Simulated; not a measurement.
# CuBr2, HSE06: a self-consistent calculation at fixed positions

Program: an electronic-structure code (development build), plane waves with its own PAW datasets. The cell is a known structure type with other elements put in, at an estimated volume. It was generated, and needn't be a real material.

## Input

Lengths are in Å, energies in eV and positions fractional. Keys for the starting density, mixing and convergence are left out.

```yaml
crystal:
  lattice:
    - [0.015173, -1.978587, 3.209857]
    - [1.082293, -1.656406, -3.209857]
    - [5.48628, 1.656406, 3.209857]
  atoms:
    - { symbol: Cu, position: [0.0, 0.0, 0.0], spin: 1.0 }
    - { symbol: Br, position: [0.75, 0.25, 0.75] }
    - { symbol: Br, position: [0.25, 0.75, 0.25] }
kpoints:
  mp_grid: { grid: [6, 6, 3], shift: [0, 0, 0] }
magnetization:
  spin_polarized: true
scf:
  occupations: { method: fermi_dirac }
hamiltonian:
  pseudopotentials: { kind: paw }
  xc: hse06
basis:
  ecutwfc: 420
```

## Result

- Free energy: -12195.0506 eV per cell, -4065.0169 eV per atom (its zero depends on the PAW datasets)
- Energy extrapolated to zero smearing: -12195.0499 eV per cell
- Valence electrons: 33
- k-points at the start of the run: 34
- Spin: collinear
- Total spin moment of the cell: about 1.0 μB

Electrons near each atom are the smooth valence density's integral over a sphere (radii in Å: Cu 1.40, Br 1.40). The spheres may overlap, only waves up to 11 Å⁻¹ are summed, and the values aren't ionic charges. The spin moments are the program's own, from other spheres that don't overlap.

| Atom | Electrons | Spin moment, μB |
|---|---|---|
| Cu 1 | 18.03 | 0.61 |
| Br 2 | 6.07 | 0.17 |
| Br 3 | 6.07 | 0.17 |

Long-wave Fourier components of the smooth valence density, as its integral over the cell times exp(-iG·r), in electrons:

| h k l | d, Å | Re | Im |
|---|---|---|---|
| 0 0 1 | 6.196 | 17.5 | 0.00 |
| 0 1 0 | 3.230 | 14.9 | 0.00 |
| 1 0 0 | 3.230 | 14.9 | 0.00 |
| 1 -1 1 | 3.210 | 14.8 | 0.00 |
| 0 0 2 | 3.098 | 8.63 | 0.00 |
| 0 1 -1 | 3.094 | 8.61 | 0.00 |
| 1 0 1 | 3.094 | 8.61 | 0.00 |
| 1 -1 0 | 3.073 | 8.65 | 0.00 |
| 0 1 1 | 2.679 | 18.1 | 0.00 |
| 1 0 -1 | 2.679 | 18.1 | 0.00 |
| 1 -1 2 | 2.670 | 18.2 | 0.00 |
| 0 1 -2 | 2.461 | 13.0 | 0.00 |
| 1 0 2 | 2.461 | 13.0 | 0.00 |
| 1 -1 -1 | 2.448 | 13.0 | 0.00 |

This state isn't known to be the ground state.
